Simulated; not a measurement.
# KO2Rh, a composed functional: a self-consistent calculation at fixed positions

Program: an electronic-structure code (development build), plane waves with its own PAW datasets. The cell is a known structure type with other elements put in, at an estimated volume. It was generated, and needn't be a real material.

## Input

Lengths are in Å, energies in eV and positions fractional. Keys for the starting density, mixing and convergence are left out.

```yaml
crystal:
  lattice:
    - [3.35854376, 0.0, 0.0]
    - [-1.67927188, 2.90858747, 0.0]
    - [0.0, -1.93905435, 5.61275147]
  atoms:
    - { symbol: K, position: [0.0, 0.0, 0.0] }
    - { symbol: O, position: [0.234, 0.468, 0.702] }
    - { symbol: O, position: [0.766, 0.532, 0.298] }
    - { symbol: Rh, position: [0.5, 0.0, 0.5], spin: 1.0 }
kpoints:
  mp_grid: { grid: [4, 4, 2], shift: [0, 0, 0] }
magnetization:
  spin_polarized: true
scf:
  occupations: { method: fermi_dirac, width: 0.0672 }
hamiltonian:
  pseudopotentials: { kind: paw }
  xc:
    exchange: hjs_pbesol
    correlation: pbesol
    exx: { coeff: 0.236, omega: 0.197 }
basis:
  ecutwfc: 420
```

## Result

The hybrid ran on the mesh above. Its free energy and density were then corrected to a 6×7×3 mesh, by adding the change that a PBEsol run showed between the two meshes.

- Free energy: -9003.6008 eV per cell, -2250.9002 eV per atom (its zero depends on the PAW datasets)
- Valence electrons: 38
- k-points at the start of the run: 14
- Spin: collinear, with every site's spin moment under 0.01 μB

Electrons near each atom are the smooth valence density's integral over a sphere (radii in Å: K 1.40, O 0.95, Rh 1.40). The spheres may overlap, only waves up to 11 Å⁻¹ are summed, and the values aren't ionic charges.

| Atom | Electrons |
|---|---|
| K 1 | 7.98 |
| O 2 | 5.55 |
| O 3 | 5.55 |
| Rh 4 | 15.86 |

Long-wave Fourier components of the smooth valence density, as the integral over the cell of the density times exp(-iG·r), in electrons:

| h k l | d, Å | Re | Im |
|---|---|---|---|
| 0 0 1 | 5.613 | -10.5 | 0.00 |
| 0 1 -1 | 2.866 | -4.45 | 0.00 |
| 1 0 0 | 2.866 | -4.45 | 0.00 |
| 1 -1 0 | 2.866 | -4.45 | 0.00 |
| 0 0 2 | 2.806 | 7.61 | 0.00 |
| 0 1 0 | 2.749 | 6.23 | 0.00 |
| 1 0 -1 | 2.749 | 6.23 | 0.00 |
| 1 -1 1 | 2.749 | 6.23 | 0.00 |
| 1 0 1 | 2.393 | 19.2 | 0.00 |
| 1 -1 -1 | 2.393 | 19.2 | 0.00 |
| 0 1 -2 | 2.393 | 19.2 | 0.00 |
| 1 0 -2 | 2.201 | -1.02 | 0.00 |
| 1 -1 2 | 2.201 | -1.02 | 0.00 |
| 0 1 1 | 2.201 | -1.02 | 0.00 |

This state isn't known to be the ground state.
